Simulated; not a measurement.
# Cr3Au, PBE: a self-consistent calculation at fixed positions

Program: an electronic-structure code (development build), plane waves with its own PAW datasets. The cell is a known structure type with other elements put in, at an estimated volume. It was generated, and needn't be a real material.

## Input

Lengths are in Å, energies in eV and positions fractional. Keys for the starting density, mixing and convergence are left out.

```yaml
crystal:
  lattice:
    - [4.034133, 0.0, 0.0]
    - [0.0, 4.034133, 0.0]
    - [0.0, 0.0, 4.034133]
  atoms:
    - { symbol: Cr, position: [0.0, 0.5, 0.5] }
    - { symbol: Cr, position: [0.5, 0.0, 0.5] }
    - { symbol: Cr, position: [0.5, 0.5, 0.0] }
    - { symbol: Au, position: [0.0, 0.0, 0.0] }
kpoints:
  mp_grid: { grid: [5, 5, 5], shift: [0.0, 0.0, 0.0] }
magnetization:
  spin_polarized: false
scf:
  occupations: { method: gaussian, width: 0.1955 }
  lower_state_search: "off"
hamiltonian:
  pseudopotentials: { kind: paw }
  xc: pbe
basis:
  ecutwfc: 420
```

## Result

- Free energy: -23279.6972 eV per cell, -5819.9243 eV per atom (its zero depends on the PAW datasets)
- Energy extrapolated to zero smearing: -23279.6517 eV per cell
- Valence electrons: 61
- k-points at the start of the run: 10
- Spin: not polarised

Electrons near each atom are the smooth valence density's integral over a sphere (radii in Å: Cr 1.40, Au 1.40). The spheres may overlap, only waves up to 11 Å⁻¹ are summed, and the values aren't ionic charges.

| Atom | Electrons |
|---|---|
| Cr 1 | 13.09 |
| Cr 2 | 13.09 |
| Cr 3 | 13.09 |
| Au 4 | 17.91 |

Long-wave Fourier components of the smooth valence density, as its integral over the cell times exp(-iG·r), in electrons:

| h k l | d, Å | Re | Im |
|---|---|---|---|
| 0 0 1 | 4.034 | 3.33 | 0.00 |
| 0 1 0 | 4.034 | 3.33 | 0.00 |
| 1 0 0 | 4.034 | 3.33 | 0.00 |
| 0 1 1 | 2.853 | 2.16 | 0.00 |
| 0 1 -1 | 2.853 | 2.16 | 0.00 |
| 1 0 1 | 2.853 | 2.16 | 0.00 |
| 1 0 -1 | 2.853 | 2.16 | 0.00 |
| 1 1 0 | 2.853 | 2.16 | 0.00 |
| 1 -1 0 | 2.853 | 2.16 | 0.00 |
| 1 1 1 | 2.329 | 31.6 | 0.00 |
| 1 1 -1 | 2.329 | 31.6 | 0.00 |
| 1 -1 1 | 2.329 | 31.6 | 0.00 |
| 1 -1 -1 | 2.329 | 31.6 | 0.00 |
| 0 0 2 | 2.017 | 26.9 | 0.00 |

This state isn't known to be the ground state.
